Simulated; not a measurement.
# Cu4S8Tm4, PBE: a self-consistent calculation at fixed positions

Program: an electronic-structure code (development build), plane waves with its own PAW datasets. The cell is disordered. It was generated, and needn't be a real material.

## Input

Lengths are in Å, energies in eV and positions fractional. Keys for the starting density, mixing and convergence are left out.

```yaml
crystal:
  lattice:
    - [7.43488, 0.652364, -0.565795]
    - [-0.461839, 6.169346, 0.640266]
    - [-2.040268, 0.623637, 7.334484]
  atoms:
    - { symbol: Cu, position: [0.24426, 0.014135, 0.105685] }
    - { symbol: Cu, position: [0.300395, 0.141347, 0.732518] }
    - { symbol: Cu, position: [0.655079, 0.850975, 0.733969] }
    - { symbol: Cu, position: [0.906821, 0.14412, 0.836321] }
    - { symbol: S, position: [0.33012, 0.506855, 0.831733] }
    - { symbol: S, position: [0.374961, 0.830588, 0.450326] }
    - { symbol: S, position: [0.017576, 0.258471, 0.171262] }
    - { symbol: S, position: [0.998233, 0.52898, 0.757435] }
    - { symbol: S, position: [0.689569, 0.652024, 0.48859] }
    - { symbol: S, position: [0.687105, 0.210577, 0.472587] }
    - { symbol: S, position: [0.536127, 0.388079, 0.641906] }
    - { symbol: S, position: [0.10779, 0.42663, 0.453213] }
    - { symbol: Tm, position: [0.34267, 0.516805, 0.212017] }
    - { symbol: Tm, position: [0.627109, 0.144608, 0.086583] }
    - { symbol: Tm, position: [0.774956, 0.626517, 0.149876] }
    - { symbol: Tm, position: [0.005991, 0.910891, 0.478085] }
kpoints:
  mp_grid: { grid: [3, 3, 3], shift: [0.5, 0.0, 0.0] }
magnetization:
  spin_polarized: false
scf:
  occupations: { method: fermi_dirac }
  lower_state_search: "off"
hamiltonian:
  pseudopotentials: { kind: paw }
  xc: pbe
basis:
  ecutwfc: 420
```

## Result

- Free energy: -85366.0212 eV per cell, -5335.3763 eV per atom (its zero depends on the PAW datasets)
- Energy extrapolated to zero smearing: -85365.2375 eV per cell
- Valence electrons: 216
- k-points at the start of the run: 14
- Spin: not polarised

Electrons near each atom are the smooth valence density's integral over a sphere (radii in Å: Cu 1.40, S 1.32, Tm 1.40). The spheres may overlap, only waves up to 11 Å⁻¹ are summed, and the values aren't ionic charges.

| Atom | Electrons |
|---|---|
| Cu 1 | 18.29 |
| Cu 2 | 18.30 |
| Cu 3 | 18.24 |
| Cu 4 | 18.23 |
| S 5 | 5.22 |
| S 6 | 5.26 |
| S 7 | 5.33 |
| S 8 | 5.21 |
| S 9 | 5.34 |
| S 10 | 5.27 |
| S 11 | 5.26 |
| S 12 | 5.26 |
| Tm 13 | 20.82 |
| Tm 14 | 20.86 |
| Tm 15 | 20.86 |
| Tm 16 | 20.83 |

Long-wave Fourier components of the smooth valence density, as the integral over the cell of the density times exp(-iG·r), in electrons:

| h k l | d, Å | Re | Im |
|---|---|---|---|
| 1 0 0 | 7.043 | -2.73 | 5.99 |
| 0 0 1 | 7.043 | 16.0 | -6.33 |
| 1 0 -1 | 6.123 | -7.53 | 1.81 |
| 0 1 0 | 6.076 | 28.0 | -9.07 |
| 0 1 1 | 5.179 | 15.1 | 6.36 |
| 1 1 0 | 4.786 | -2.55 | 2.57 |
| 1 -1 -1 | 4.595 | 2.34 | -3.86 |
| 1 -1 0 | 4.435 | 29.1 | -2.18 |
| 1 0 1 | 4.304 | -23.0 | 11.5 |
| 0 1 -1 | 4.181 | -12.7 | -52.7 |
| 1 1 -1 | 4.078 | -15.1 | 9.74 |
| 1 1 1 | 3.849 | -2.17 | -27.3 |
| 2 0 -1 | 3.688 | -33.5 | -9.16 |
| 1 0 -2 | 3.688 | 18.9 | -19.3 |

This state isn't known to be the ground state. Spin polarisation was switched off, and a magnetic state may lie much lower.
